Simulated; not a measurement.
# La2Ni2O12Pb2CoTe, PBE: a self-consistent calculation at fixed positions

Program: an electronic-structure code (development build), plane waves with its own PAW datasets. The cell is a stack of two films. It was generated, and needn't be a real material.

## Input

Lengths are in Å, energies in eV and positions fractional. Keys for the starting density, mixing and convergence are left out.

```yaml
crystal:
  lattice:
    - [5.519226, 0.052564, 0.104779]
    - [2.683331, -4.918009, 0.099943]
    - [0.183716, -0.0971, 9.768401]
  atoms:
    - { symbol: La, position: [0.131382, 0.884587, 0.285916] }
    - { symbol: La, position: [0.494394, 0.243136, 0.061561] }
    - { symbol: Ni, position: [0.793223, 0.570025, 0.16959] }
    - { symbol: Ni, position: [0.485471, 0.221648, 0.38077] }
    - { symbol: O, position: [0.608408, 0.424462, 0.278766] }
    - { symbol: O, position: [0.491486, 0.709983, 0.035273] }
    - { symbol: O, position: [0.994509, 0.167875, 0.097441] }
    - { symbol: O, position: [0.013055, 0.70844, 0.069092] }
    - { symbol: O, position: [0.099484, 0.399556, 0.308416] }
    - { symbol: O, position: [0.636642, 0.926584, 0.268742] }
    - { symbol: Pb, position: [0.170924, 0.089048, 0.818574] }
    - { symbol: Pb, position: [0.797685, 0.76967, 0.553398] }
    - { symbol: Co, position: [0.811737, 0.769398, 0.925674] }
    - { symbol: Te, position: [0.513035, 0.407012, 0.689653] }
    - { symbol: O, position: [0.160482, 0.583105, 0.804719] }
    - { symbol: O, position: [0.373655, 0.715006, 0.566104] }
    - { symbol: O, position: [0.800429, 0.267578, 0.563137] }
    - { symbol: O, position: [0.662568, 0.09577, 0.796914] }
    - { symbol: O, position: [0.329221, 0.24605, 0.549334] }
    - { symbol: O, position: [0.63867, 0.582607, 0.808036] }
kpoints:
  mp_grid: { grid: [4, 4, 2], shift: [0.0, 0.0, 0.5] }
magnetization:
  spin_polarized: false
scf:
  occupations: { method: fermi_dirac }
  lower_state_search: "off"
hamiltonian:
  pseudopotentials: { kind: paw }
  xc: pbe
basis:
  ecutwfc: 420
```

## Result

- Free energy: -66901.6725 eV per cell, -3345.0836 eV per atom (its zero depends on the PAW datasets)
- Energy extrapolated to zero smearing: -66901.4581 eV per cell
- Valence electrons: 191
- k-points at the start of the run: 16
- Spin: not polarised

Electrons near each atom are the smooth valence density's integral over a sphere (radii in Å: La 1.40, Ni 1.38, O 0.95, Pb 1.40, Co 1.39, Te 1.40). The spheres may overlap, only waves up to 11 Å⁻¹ are summed, and the values aren't ionic charges.

| Atom | Electrons |
|---|---|
| La 1 | 8.12 |
| La 2 | 8.16 |
| Ni 3 | 18.23 |
| Ni 4 | 18.53 |
| O 5 | 5.66 |
| O 6 | 5.52 |
| O 7 | 5.57 |
| O 8 | 5.66 |
| O 9 | 5.52 |
| O 10 | 5.65 |
| Pb 11 | 11.73 |
| Pb 12 | 11.77 |
| Co 13 | 17.22 |
| Te 14 | 15.40 |
| O 15 | 5.63 |
| O 16 | 5.66 |
| O 17 | 5.69 |
| O 18 | 5.79 |
| O 19 | 5.60 |
| O 20 | 5.72 |

Long-wave Fourier components of the smooth valence density, as its integral over the cell times exp(-iG·r), in electrons:

| h k l | d, Å | Re | Im |
|---|---|---|---|
| 0 0 1 | 9.762 | 6.17 | -4.18 |
| 0 1 0 | 4.943 | -15.3 | 0.80 |
| 0 0 2 | 4.881 | -12.2 | -0.52 |
| 1 0 0 | 4.869 | -18.4 | 28.4 |
| 1 1 0 | 4.765 | -16.2 | 15.7 |
| 0 1 1 | 4.446 | -5.54 | 27.6 |
| 1 0 1 | 4.399 | 28.1 | 8.42 |
| 0 1 -1 | 4.374 | 3.73 | 20.8 |
| 1 1 1 | 4.356 | -13.2 | -2.11 |
| 1 0 -1 | 4.316 | 14.8 | 15.5 |
| 1 1 -1 | 4.211 | -6.08 | -26.6 |
| 0 1 2 | 3.509 | 18.8 | 33.9 |
| 1 0 2 | 3.489 | 15.0 | -1.21 |
| 1 1 2 | 3.485 | -31.9 | -2.43 |

This state isn't known to be the ground state.
